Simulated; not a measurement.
# H2O4In2, PBEsol: a self-consistent calculation at fixed positions

Program: an electronic-structure code (development build), plane waves with its own PAW datasets. The cell is a known structure type with other elements put in, at an estimated volume, with no exact symmetry. It was generated, and needn't be a real material.

## Input

Lengths are in Å, energies in eV and positions fractional. Keys for the starting density, mixing and convergence are left out.

```yaml
crystal:
  lattice:
    - [5.25028124, 0.05806641, -0.00465311]
    - [0.05033936, 4.44737596, 0.01233094]
    - [-0.00289312, 0.00884312, 3.23889886]
  atoms:
    - { symbol: H, position: [0.499549, 0.206202, 0.040686] }
    - { symbol: H, position: [0.028008, 0.753272, 0.489798] }
    - { symbol: O, position: [0.599797, 0.013406, 0.023487] }
    - { symbol: O, position: [0.120904, 0.984318, 0.478939] }
    - { symbol: O, position: [0.35797, 0.475808, 0.996208] }
    - { symbol: O, position: [0.877063, 0.505668, 0.533027] }
    - { symbol: In, position: [0.006675, 0.28266, 0.021649] }
    - { symbol: In, position: [0.495717, 0.756001, 0.521456] }
kpoints:
  mp_grid: { grid: [4, 4, 6], shift: [0.0, 0.0, 0.0] }
magnetization:
  spin_polarized: false
scf:
  occupations: { method: gaussian, width: 0.0559 }
  lower_state_search: "off"
hamiltonian:
  pseudopotentials: { kind: paw }
  xc: pbesol
basis:
  ecutwfc: 420
```

## Result

- Free energy: -13326.0568 eV per cell, -1665.7571 eV per atom (its zero depends on the PAW datasets)
- Energy extrapolated to zero smearing: -13326.0568 eV per cell
- Valence electrons: 52
- k-points at the start of the run: 52
- Spin: not polarised

Electrons near each atom are the smooth valence density's integral over a sphere (radii in Å: H 0.66, O 0.95, In 1.40). The spheres may overlap, only waves up to 11 Å⁻¹ are summed, and the values aren't ionic charges.

| Atom | Electrons |
|---|---|
| H 1 | 1.06 |
| H 2 | 0.79 |
| O 3 | 5.90 |
| O 4 | 5.79 |
| O 5 | 5.74 |
| O 6 | 5.78 |
| In 7 | 11.97 |
| In 8 | 11.78 |

Long-wave Fourier components of the smooth valence density, as the integral over the cell of the density times exp(-iG·r), in electrons:

| h k l | d, Å | Re | Im |
|---|---|---|---|
| 1 0 0 | 5.249 | 0.00 | -1.90 |
| 0 1 0 | 4.447 | -1.42 | -0.32 |
| 1 1 0 | 3.431 | -3.13 | -14.1 |
| 1 -1 0 | 3.356 | -2.86 | 13.8 |
| 0 0 1 | 3.239 | 0.09 | -0.41 |
| 1 0 -1 | 2.759 | 1.35 | 0.22 |
| 1 0 1 | 2.754 | 0.20 | -2.02 |
| 0 1 1 | 2.625 | -3.37 | -17.4 |
| 2 0 0 | 2.625 | 14.9 | -0.20 |
| 0 1 -1 | 2.611 | 0.35 | -13.5 |
| 1 1 1 | 2.359 | -2.07 | 10.2 |
| 1 1 -1 | 2.352 | -3.31 | 10.7 |
| 1 -1 -1 | 2.337 | -1.23 | 9.84 |
| 1 -1 1 | 2.324 | -0.65 | 9.43 |

This state isn't known to be the ground state.
